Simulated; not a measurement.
# Ag4Lu, PBE with spin-orbit coupling: a self-consistent calculation at fixed positions

Program: an electronic-structure code (development build), plane waves with its own PAW datasets. The cell is strained, with displaced atoms. It was generated, and needn't be a real material.

## Input

Lengths are in Å, energies in eV and positions fractional. Keys for the starting density, mixing and convergence are left out.

```yaml
crystal:
  lattice:
    - [-0.012619, -0.021484, 4.275545]
    - [3.461977, -3.380979, 2.144882]
    - [3.478998, 3.38538, -2.165124]
  atoms:
    - { symbol: Ag, position: [0.376859, 0.804623, 0.602259] }
    - { symbol: Ag, position: [0.235231, 0.3851, 0.795733] }
    - { symbol: Ag, position: [0.592554, 0.199891, 0.401515] }
    - { symbol: Ag, position: [0.819297, 0.607514, 0.210149] }
    - { symbol: Lu, position: [0.994331, 0.0105, 0.003437] }
kpoints:
  mp_grid: { grid: [5, 4, 4], shift: [0.0, 0.5, 0.5] }
magnetization:
  noncollinear: true
  spin_orbit: true
scf:
  occupations: { method: fermi_dirac }
hamiltonian:
  pseudopotentials: { kind: paw_fr }
  xc: pbe
basis:
  ecutwfc: 420
```

## Result

- Free energy: -45122.1530 eV per cell, -9024.4306 eV per atom (its zero depends on the PAW datasets)
- Energy extrapolated to zero smearing: -45122.1225 eV per cell
- Valence electrons: 101
- k-points at the start of the run: 40
- Spin: spinor wavefunctions, with every site's spin moment under 0.01 μB

Electrons near each atom are the smooth valence density's integral over a sphere (radii in Å: Ag 1.40, Lu 1.40). The spheres may overlap, only waves up to 11 Å⁻¹ are summed, and the values aren't ionic charges.

| Atom | Electrons |
|---|---|
| Ag 1 | 18.05 |
| Ag 2 | 18.06 |
| Ag 3 | 18.06 |
| Ag 4 | 18.04 |
| Lu 5 | 22.82 |

Long-wave Fourier components of the smooth valence density, as its integral over the cell times exp(-iG·r), in electrons:

| h k l | d, Å | Re | Im |
|---|---|---|---|
| 0 0 1 | 4.840 | 3.66 | -0.31 |
| 0 1 0 | 4.834 | 6.81 | -2.11 |
| 1 0 -1 | 3.650 | 1.93 | 5.64 |
| 1 1 0 | 3.631 | 5.43 | 3.67 |
| 1 1 -1 | 3.628 | 4.72 | -3.61 |
| 1 0 0 | 3.595 | 4.07 | -2.70 |
| 0 1 1 | 3.470 | 7.23 | -0.97 |
| 0 1 -1 | 3.372 | 3.82 | -1.78 |
| 1 0 -2 | 2.515 | 7.57 | 4.25 |
| 1 -1 -1 | 2.502 | 57.4 | 0.76 |
| 1 2 0 | 2.501 | 58.0 | -2.68 |
| 1 1 1 | 2.491 | 4.87 | 2.39 |
| 1 1 -2 | 2.488 | 57.8 | 0.08 |
| 1 2 -1 | 2.481 | 5.65 | -3.30 |

This state isn't known to be the ground state.
